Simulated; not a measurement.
# B6V4, r2SCANh: a self-consistent calculation at fixed positions

Program: an electronic-structure code (development build), plane waves with its own PAW datasets. The cell is strained, with displaced atoms. It was generated, and needn't be a real material.

## Input

Lengths are in Å, energies in eV and positions fractional. Keys for the starting density, mixing and convergence are left out.

```yaml
crystal:
  lattice:
    - [3.153905, 0.013462, 0.024138]
    - [1.536413, -9.464548, -0.035144]
    - [-0.023539, -0.015289, -2.993355]
  atoms:
    - { symbol: B, position: [0.98001, 0.958117, 0.734979] }
    - { symbol: B, position: [0.964237, 0.046287, 0.273648] }
    - { symbol: V, position: [0.473389, 0.135999, 0.781697] }
    - { symbol: V, position: [0.543708, 0.865995, 0.225873] }
    - { symbol: B, position: [0.136178, 0.776943, 0.799818] }
    - { symbol: B, position: [0.878192, 0.231357, 0.238115] }
    - { symbol: V, position: [0.683961, 0.587004, 0.709848] }
    - { symbol: V, position: [0.291945, 0.414441, 0.25399] }
    - { symbol: B, position: [0.835787, 0.328493, 0.735779] }
    - { symbol: B, position: [0.157642, 0.666361, 0.282012] }
kpoints:
  mp_grid: { grid: [4, 1, 4], shift: [0, 0, 0] }
magnetization:
  spin_polarized: false
scf:
  occupations: { method: methfessel_paxton, width: 0.0264 }
hamiltonian:
  pseudopotentials: { kind: paw }
  xc: r2scanh
basis:
  ecutwfc: 500
```

## Result

The hybrid ran on the mesh above. Its free energy and density were then corrected to a 6×2×6 mesh, by adding the change that an r2SCAN run showed between the two meshes.

- Free energy: -12610.6723 eV per cell, -1261.0672 eV per atom (its zero depends on the PAW datasets)
- Valence electrons: 70
- k-points at the start of the run: 10
- Spin: not polarised

Electrons near each atom are the smooth valence density's integral over a sphere (radii in Å: B 1.15, V 1.40). The spheres may overlap, only waves up to 11 Å⁻¹ are summed, and the values aren't ionic charges.

| Atom | Electrons |
|---|---|
| B 1 | 3.56 |
| B 2 | 3.55 |
| V 3 | 12.74 |
| V 4 | 12.71 |
| B 5 | 3.36 |
| B 6 | 3.43 |
| V 7 | 12.55 |
| V 8 | 12.52 |
| B 9 | 3.23 |
| B 10 | 3.17 |

Long-wave Fourier components of the smooth valence density, as the integral over the cell of the density times exp(-iG·r), in electrons:

| h k l | d, Å | Re | Im |
|---|---|---|---|
| 0 1 0 | 9.471 | -1.44 | -0.14 |
| 0 2 0 | 4.735 | 4.59 | -0.01 |
| 0 3 0 | 3.157 | -9.53 | 0.44 |
| 1 0 0 | 3.115 | -15.9 | 0.98 |
| 1 1 0 | 3.107 | -10.5 | 0.96 |
| 0 0 1 | 2.993 | 0.40 | -0.37 |
| 0 1 1 | 2.862 | 6.49 | -0.79 |
| 0 1 -1 | 2.846 | 1.02 | -1.26 |
| 1 -1 0 | 2.831 | 2.77 | 1.89 |
| 1 2 0 | 2.812 | 7.82 | 1.15 |
| 0 2 1 | 2.542 | 21.5 | 1.05 |
| 0 2 -1 | 2.519 | -24.8 | 1.70 |
| 1 -2 0 | 2.434 | -8.28 | -1.09 |
| 1 3 0 | 2.414 | -3.19 | -1.04 |

This state isn't known to be the ground state.
